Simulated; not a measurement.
# Ga12Fe4, r2SCAN: a self-consistent calculation at fixed positions

Program: an electronic-structure code (development build), plane waves with its own PAW datasets. The cell is a crystal's, with a point defect. It was generated, and needn't be a real material.

## Input

Lengths are in Å, energies in eV and positions fractional. Keys for the starting density, mixing and convergence are left out.

```yaml
crystal:
  lattice:
    - [6.340236, -0.095585, 0.009434]
    - [-0.095585, 6.295779, -0.022115]
    - [0.009916, -0.023246, 6.775227]
  atoms:
    - { symbol: Ga, position: [0.995625, 0.498064, 0.009855] }
    - { symbol: Ga, position: [0.999883, 0.473762, 0.446657] }
    - { symbol: Ga, position: [0.50777, 0.98767, 0.50072] }
    - { symbol: Fe, position: [0.51677, 0.015761, 0.001027] }
    - { symbol: Fe, position: [0.369624, 0.373856, 0.015118] }
    - { symbol: Fe, position: [0.15558, 0.85678, 0.490163] }
    - { symbol: Ga, position: [0.657977, 0.65229, 0.983467] }
    - { symbol: Fe, position: [0.859658, 0.179168, 0.505037] }
    - { symbol: Ga, position: [0.148428, 0.142262, 0.245757] }
    - { symbol: Ga, position: [0.342486, 0.637453, 0.767226] }
    - { symbol: Ga, position: [0.875156, 0.842118, 0.287857] }
    - { symbol: Ga, position: [0.639913, 0.330061, 0.73874] }
    - { symbol: Ga, position: [0.668533, 0.329957, 0.234028] }
    - { symbol: Ga, position: [0.853473, 0.863013, 0.749759] }
    - { symbol: Ga, position: [0.33758, 0.616277, 0.242763] }
    - { symbol: Ga, position: [0.185798, 0.136506, 0.754271] }
kpoints:
  mp_grid: { grid: [3, 3, 3], shift: [0.5, 0.5, 0.0] }
magnetization:
  spin_polarized: false
scf:
  occupations: { method: fermi_dirac }
  lower_state_search: "off"
hamiltonian:
  pseudopotentials: { kind: paw }
  xc: r2scan
basis:
  ecutwfc: 500
```

## Result

- Free energy: -63421.5786 eV per cell, -3963.8487 eV per atom (its zero depends on the PAW datasets)
- Energy extrapolated to zero smearing: -63421.3856 eV per cell
- Valence electrons: 220
- k-points at the start of the run: 14
- Spin: not polarised

Electrons near each atom are the smooth valence density's integral over a sphere (radii in Å: Ga 1.40, Fe 1.40). The spheres may overlap, only waves up to 11 Å⁻¹ are summed, and the values aren't ionic charges.

| Atom | Electrons |
|---|---|
| Ga 1 | 12.05 |
| Ga 2 | 12.39 |
| Ga 3 | 12.02 |
| Fe 4 | 15.41 |
| Fe 5 | 16.28 |
| Fe 6 | 16.06 |
| Ga 7 | 12.53 |
| Fe 8 | 16.26 |
| Ga 9 | 12.10 |
| Ga 10 | 12.01 |
| Ga 11 | 12.17 |
| Ga 12 | 12.09 |
| Ga 13 | 12.10 |
| Ga 14 | 12.03 |
| Ga 15 | 12.21 |
| Ga 16 | 11.94 |

Long-wave Fourier components of the smooth valence density, as its integral over the cell times exp(-iG·r), in electrons:

| h k l | d, Å | Re | Im |
|---|---|---|---|
| 0 0 1 | 6.775 | 0.49 | -5.00 |
| 1 0 0 | 6.338 | -0.54 | -2.44 |
| 0 1 0 | 6.293 | 2.87 | -8.43 |
| 1 0 1 | 4.635 | -38.7 | -11.5 |
| 0 1 -1 | 4.627 | -28.7 | -8.31 |
| 1 0 -1 | 4.622 | -34.6 | 6.76 |
| 0 1 1 | 4.595 | -32.6 | 5.18 |
| 1 -1 0 | 4.535 | -3.59 | -1.13 |
| 1 1 0 | 4.400 | 7.32 | 7.01 |
| 1 -1 1 | 3.781 | 27.1 | 3.82 |
| 1 -1 -1 | 3.757 | 25.8 | -5.01 |
| 1 1 -1 | 3.695 | -30.9 | 7.63 |
| 1 1 1 | 3.685 | -29.7 | 10.3 |
| 0 0 2 | 3.388 | 9.52 | 7.31 |

This state isn't known to be the ground state.
